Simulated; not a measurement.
# CdInLi2, a composed functional: a self-consistent calculation at fixed positions

Program: an electronic-structure code (development build), plane waves with its own PAW datasets. The cell is a known structure type with other elements put in, then strained and with its atoms displaced. It was generated, and needn't be a real material.

## Input

Lengths are in Å, energies in eV and positions fractional. Keys for the starting density, mixing and convergence are left out.

```yaml
crystal:
  lattice:
    - [-0.012427, 3.392767, 3.339596]
    - [3.412239, -0.013036, 3.340205]
    - [3.412353, 3.39349, -0.01315]
  atoms:
    - { symbol: Cd, position: [0.718388, 0.768889, 0.744198] }
    - { symbol: In, position: [0.006583, 0.974097, 0.031081] }
    - { symbol: Li, position: [0.304949, 0.25338, 0.20395] }
    - { symbol: Li, position: [0.506827, 0.484933, 0.48926] }
kpoints:
  mp_grid: { grid: [5, 5, 5], shift: [0.5, 0.0, 0.5] }
magnetization:
  spin_polarized: false
scf:
  occupations: { method: cold, width: 0.0241 }
  lower_state_search: "off"
hamiltonian:
  pseudopotentials: { kind: paw }
  xc: { exchange: { b88: 0.26, rpw86: 0.74 }, correlation: pbe }
basis:
  ecutwfc: 420
```

## Result

- Free energy: -14345.4139 eV per cell, -3586.3535 eV per atom (its zero depends on the PAW datasets)
- Energy extrapolated to zero smearing: -14345.4139 eV per cell
- Valence electrons: 39
- k-points at the start of the run: 63
- Spin: not polarised

Electrons near each atom are the smooth valence density's integral over a sphere (radii in Å: Cd 1.40, In 1.40, Li 1.40). The spheres may overlap, only waves up to 11 Å⁻¹ are summed, and the values aren't ionic charges.

| Atom | Electrons |
|---|---|
| Cd 1 | 18.82 |
| In 2 | 11.53 |
| Li 3 | 2.64 |
| Li 4 | 2.59 |

Long-wave Fourier components of the smooth valence density, as its integral over the cell times exp(-iG·r), in electrons:

| h k l | d, Å | Re | Im |
|---|---|---|---|
| 0 0 1 | 3.917 | 7.00 | 11.6 |
| 0 1 0 | 3.917 | 8.81 | 14.7 |
| 1 0 0 | 3.916 | 3.29 | 13.0 |
| 1 1 1 | 3.897 | 9.06 | -14.3 |
| 0 1 1 | 3.418 | -6.09 | 0.72 |
| 1 0 1 | 3.400 | -6.00 | -5.20 |
| 1 1 0 | 3.346 | -6.02 | 0.67 |
| 1 -1 0 | 2.415 | 19.7 | 1.56 |
| 1 1 2 | 2.406 | 20.0 | 0.76 |
| 1 0 -1 | 2.396 | 19.8 | 1.57 |
| 0 1 -1 | 2.390 | 19.7 | -0.10 |
| 1 2 1 | 2.387 | 20.2 | 0.69 |
| 2 1 1 | 2.380 | 19.5 | 2.23 |
| 1 -1 -1 | 2.060 | 6.93 | -7.64 |

This state isn't known to be the ground state.
